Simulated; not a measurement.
# Tb2Ni2Mg3, PBE: a self-consistent calculation at fixed positions

Program: an electronic-structure code (development build), plane waves with its own PAW datasets. The cell is strained, with displaced atoms. It was generated, and needn't be a real material.

## Input

Lengths are in Å, energies in eV and positions fractional. Keys for the starting density, mixing and convergence are left out.

```yaml
crystal:
  lattice:
    - [4.004554, -0.068025, 0.03669]
    - [2.183529, -10.983324, -0.043459]
    - [-0.033735, -0.021327, -3.809838]
  atoms:
    - { symbol: Tb, position: [0.180588, 0.651167, 0.016497] }
    - { symbol: Tb, position: [0.824373, 0.350252, 0.974232] }
    - { symbol: Ni, position: [0.257593, 0.415497, 0.52762] }
    - { symbol: Ni, position: [0.771877, 0.571672, 0.4746] }
    - { symbol: Mg, position: [0.4107, 0.155454, 0.482381] }
    - { symbol: Mg, position: [0.592921, 0.826845, 0.444705] }
    - { symbol: Mg, position: [0.97265, 0.008127, 0.943517] }
kpoints:
  mp_grid: { grid: [5, 2, 5], shift: [0.5, 0.5, 0.0] }
magnetization:
  spin_polarized: false
scf:
  occupations: { method: fermi_dirac }
  lower_state_search: "off"
hamiltonian:
  pseudopotentials: { kind: paw }
  xc: pbe
basis:
  ecutwfc: 420
```

## Result

- Free energy: -37329.3384 eV per cell, -5332.7626 eV per atom (its zero depends on the PAW datasets)
- Energy extrapolated to zero smearing: -37328.4578 eV per cell
- Valence electrons: 104
- k-points at the start of the run: 25
- Spin: not polarised

Electrons near each atom are the smooth valence density's integral over a sphere (radii in Å: Tb 1.40, Ni 1.38, Mg 1.40). The spheres may overlap, only waves up to 11 Å⁻¹ are summed, and the values aren't ionic charges.

| Atom | Electrons |
|---|---|
| Tb 1 | 16.89 |
| Tb 2 | 16.90 |
| Ni 3 | 17.57 |
| Ni 4 | 17.56 |
| Mg 5 | 8.83 |
| Mg 6 | 8.84 |
| Mg 7 | 8.76 |

Long-wave Fourier components of the smooth valence density, as its integral over the cell times exp(-iG·r), in electrons:

| h k l | d, Å | Re | Im |
|---|---|---|---|
| 0 1 0 | 10.944 | -32.8 | -1.10 |
| 0 2 0 | 5.472 | 8.64 | -0.25 |
| 1 1 0 | 3.961 | -8.75 | 0.88 |
| 1 0 0 | 3.914 | 7.93 | 1.20 |
| 0 0 1 | 3.809 | -10.5 | 0.19 |
| 0 3 0 | 3.648 | 15.0 | -4.41 |
| 0 1 1 | 3.611 | 16.9 | 1.16 |
| 0 1 -1 | 3.584 | 3.03 | 0.30 |
| 1 2 0 | 3.560 | 5.67 | 0.75 |
| 1 -1 0 | 3.460 | -5.02 | 0.25 |
| 0 2 1 | 3.144 | -14.7 | 2.97 |
| 0 2 -1 | 3.109 | -3.98 | -4.61 |
| 1 3 0 | 3.005 | 7.28 | 0.69 |
| 1 -2 0 | 2.905 | 13.9 | 3.99 |

This state isn't known to be the ground state.
